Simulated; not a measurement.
# Hg2S4Ge, PBE: a self-consistent calculation at fixed positions

Program: an electronic-structure code (development build), plane waves with its own PAW datasets. The cell is a known structure type with other elements put in, then strained and with its atoms displaced. It was generated, and needn't be a real material.

## Input

Lengths are in Å, energies in eV and positions fractional. Keys for the starting density, mixing and convergence are left out.

```yaml
crystal:
  lattice:
    - [-0.062927, 5.542297, -0.030255]
    - [5.522202, -0.062927, 0.104585]
    - [2.625026, 2.769947, -5.344934]
  atoms:
    - { symbol: Hg, position: [0.534402, 0.506126, 0.957836] }
    - { symbol: Hg, position: [0.25554, 0.731945, 0.498724] }
    - { symbol: S, position: [0.872643, 0.303811, 0.767185] }
    - { symbol: S, position: [0.690505, 0.619458, 0.223706] }
    - { symbol: S, position: [0.349541, 0.894581, 0.791903] }
    - { symbol: S, position: [0.103689, 0.11114, 0.21653] }
    - { symbol: Ge, position: [0.704508, 0.280687, 0.525682] }
kpoints:
  mp_grid: { grid: [4, 4, 4], shift: [0.5, 0.5, 0.0] }
magnetization:
  spin_polarized: false
scf:
  occupations: { method: gaussian, width: 0.0708 }
  lower_state_search: "off"
hamiltonian:
  pseudopotentials: { kind: paw }
  xc: pbe
basis:
  ecutwfc: 420
```

## Result

- Free energy: -35530.3629 eV per cell, -5075.7661 eV per atom (its zero depends on the PAW datasets)
- Energy extrapolated to zero smearing: -35530.3629 eV per cell
- Valence electrons: 78
- k-points at the start of the run: 32
- Spin: not polarised

Electrons near each atom are the smooth valence density's integral over a sphere (radii in Å: Hg 1.40, S 1.32, Ge 1.40). The spheres may overlap, only waves up to 11 Å⁻¹ are summed, and the values aren't ionic charges.

| Atom | Electrons |
|---|---|
| Hg 1 | 18.73 |
| Hg 2 | 18.54 |
| S 3 | 5.43 |
| S 4 | 5.36 |
| S 5 | 5.26 |
| S 6 | 5.13 |
| Ge 7 | 13.10 |

Long-wave Fourier components of the smooth valence density, as its integral over the cell times exp(-iG·r), in electrons:

| h k l | d, Å | Re | Im |
|---|---|---|---|
| 0 0 1 | 5.379 | -9.06 | 6.09 |
| 0 1 0 | 4.988 | -18.3 | 4.19 |
| 1 0 1 | 4.947 | -12.7 | 2.18 |
| 1 0 0 | 4.905 | -17.5 | -0.68 |
| 0 1 1 | 4.835 | -7.34 | -7.07 |
| 1 -1 0 | 3.954 | -9.51 | -6.36 |
| 1 1 1 | 3.867 | -10.5 | -0.69 |
| 1 -1 1 | 3.240 | 34.2 | -8.86 |
| 1 1 0 | 3.169 | 36.4 | -12.2 |
| 1 -1 -1 | 3.135 | 33.8 | 8.39 |
| 1 1 2 | 3.111 | 33.8 | 12.6 |
| 0 1 -1 | 3.061 | -10.8 | -0.25 |
| 1 0 2 | 3.025 | -12.5 | -8.80 |
| 1 0 -1 | 2.996 | -7.28 | 10.1 |

This state isn't known to be the ground state.
